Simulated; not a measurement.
# INi3B, a composed functional: a self-consistent calculation at fixed positions

Program: an electronic-structure code (development build), plane waves with its own PAW datasets. The cell is a known structure type with other elements put in, at an estimated volume. It was generated, and needn't be a real material.

## Input

Lengths are in Å, energies in eV and positions fractional. Keys for the starting density, mixing and convergence are left out.

```yaml
crystal:
  lattice:
    - [4.179698, 0.0, 0.0]
    - [0.0, 4.179698, 0.0]
    - [0.0, 0.0, 4.179698]
  atoms:
    - { symbol: I, position: [0.0, 0.0, 0.0] }
    - { symbol: Ni, position: [0.0, 0.5, 0.5] }
    - { symbol: Ni, position: [0.5, 0.0, 0.5] }
    - { symbol: Ni, position: [0.5, 0.5, 0.0] }
    - { symbol: B, position: [0.5, 0.5, 0.5] }
kpoints:
  mp_grid: { grid: [3, 3, 3], shift: [0, 0, 0] }
magnetization:
  spin_polarized: false
scf:
  occupations: { method: methfessel_paxton, width: 0.0355 }
hamiltonian:
  pseudopotentials: { kind: paw }
  xc: { exchange: pbe, correlation: pbe, exx: { coeff: 0.326 } }
basis:
  ecutwfc: 420
```

## Result

The hybrid ran on the mesh above. Its free energy and density were then corrected to a 4×4×4 mesh, by adding the change that a PBE run showed between the two meshes.

- Free energy: -25183.6472 eV per cell, -5036.7294 eV per atom (its zero depends on the PAW datasets)
- Valence electrons: 74
- k-points at the start of the run: 4
- Spin: not polarised

Electrons near each atom are the smooth valence density's integral over a sphere (radii in Å: I 1.40, Ni 1.38, B 1.15). The spheres may overlap, only waves up to 11 Å⁻¹ are summed, and the values aren't ionic charges.

| Atom | Electrons |
|---|---|
| I 1 | 14.97 |
| Ni 2 | 17.62 |
| Ni 3 | 17.62 |
| Ni 4 | 17.62 |
| B 5 | 2.77 |

Long-wave Fourier components of the smooth valence density, as its integral over the cell times exp(-iG·r), in electrons:

| h k l | d, Å | Re | Im |
|---|---|---|---|
| 0 0 1 | 4.180 | -4.85 | 0.00 |
| 0 1 0 | 4.180 | -4.85 | 0.00 |
| 1 0 0 | 4.180 | -4.85 | 0.00 |
| 0 1 1 | 2.955 | -2.41 | 0.00 |
| 0 1 -1 | 2.955 | -2.41 | 0.00 |
| 1 0 1 | 2.955 | -2.41 | 0.00 |
| 1 0 -1 | 2.955 | -2.41 | 0.00 |
| 1 1 0 | 2.955 | -2.41 | 0.00 |
| 1 -1 0 | 2.955 | -2.41 | 0.00 |
| 1 1 1 | 2.413 | 43.7 | 0.00 |
| 1 1 -1 | 2.413 | 43.7 | 0.00 |
| 1 -1 1 | 2.413 | 43.7 | 0.00 |
| 1 -1 -1 | 2.413 | 43.7 | 0.00 |
| 0 0 2 | 2.090 | 40.2 | 0.00 |

This state isn't known to be the ground state.
